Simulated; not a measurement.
# SiCs2Te6, PBE: a self-consistent calculation at fixed positions

Program: an electronic-structure code (development build), plane waves with its own PAW datasets. The cell is a known structure type with other elements put in, at an estimated volume. It was generated, and needn't be a real material.

## Input

Lengths are in Å, energies in eV and positions fractional. Keys for the starting density, mixing and convergence are left out.

```yaml
crystal:
  lattice:
    - [0.0, 5.436965, 5.436965]
    - [5.436965, 0.0, 5.436965]
    - [5.436965, 5.436965, 0.0]
  atoms:
    - { symbol: Si, position: [0.0, 0.0, 0.0] }
    - { symbol: Cs, position: [0.25, 0.25, 0.25] }
    - { symbol: Cs, position: [0.75, 0.75, 0.75] }
    - { symbol: Te, position: [0.79, 0.21, 0.21] }
    - { symbol: Te, position: [0.21, 0.79, 0.21] }
    - { symbol: Te, position: [0.21, 0.79, 0.79] }
    - { symbol: Te, position: [0.79, 0.21, 0.79] }
    - { symbol: Te, position: [0.21, 0.21, 0.79] }
    - { symbol: Te, position: [0.79, 0.79, 0.21] }
kpoints:
  mp_grid: { grid: [3, 3, 3], shift: [0.0, 0.0, 0.0] }
magnetization:
  spin_polarized: false
scf:
  occupations: { method: fermi_dirac, width: 0.0111 }
  lower_state_search: "off"
hamiltonian:
  pseudopotentials: { kind: paw }
  xc: pbe
basis:
  ecutwfc: 420
```

## Result

- Free energy: -53853.8124 eV per cell, -5983.7569 eV per atom (its zero depends on the PAW datasets)
- Energy extrapolated to zero smearing: -53853.8124 eV per cell
- Valence electrons: 118
- k-points at the start of the run: 4
- Spin: not polarised

Electrons near each atom are the smooth valence density's integral over a sphere (radii in Å: Si 1.40, Cs 1.40, Te 1.40). The spheres may overlap, only waves up to 11 Å⁻¹ are summed, and the values aren't ionic charges.

| Atom | Electrons |
|---|---|
| Si 1 | 5.24 |
| Cs 2 | 6.72 |
| Cs 3 | 6.72 |
| Te 4 | 14.24 |
| Te 5 | 14.24 |
| Te 6 | 14.24 |
| Te 7 | 14.24 |
| Te 8 | 14.24 |
| Te 9 | 14.24 |

Long-wave Fourier components of the smooth valence density, as its integral over the cell times exp(-iG·r), in electrons:

| h k l | d, Å | Re | Im |
|---|---|---|---|
| 0 0 1 | 6.278 | 23.7 | 0.00 |
| 0 1 0 | 6.278 | 23.7 | 0.00 |
| 1 0 0 | 6.278 | 23.7 | 0.00 |
| 1 1 1 | 6.278 | 23.7 | 0.00 |
| 0 1 1 | 5.437 | 20.3 | 0.00 |
| 1 0 1 | 5.437 | 20.3 | 0.00 |
| 1 1 0 | 5.437 | 20.3 | 0.00 |
| 0 1 -1 | 3.845 | -6.16 | 0.00 |
| 1 0 -1 | 3.845 | -6.16 | 0.00 |
| 1 1 2 | 3.845 | -6.16 | 0.00 |
| 1 2 1 | 3.845 | -6.16 | 0.00 |
| 1 -1 0 | 3.845 | -6.16 | 0.00 |
| 2 1 1 | 3.845 | -6.16 | 0.00 |
| 0 1 2 | 3.279 | -2.35 | 0.00 |

This state isn't known to be the ground state.
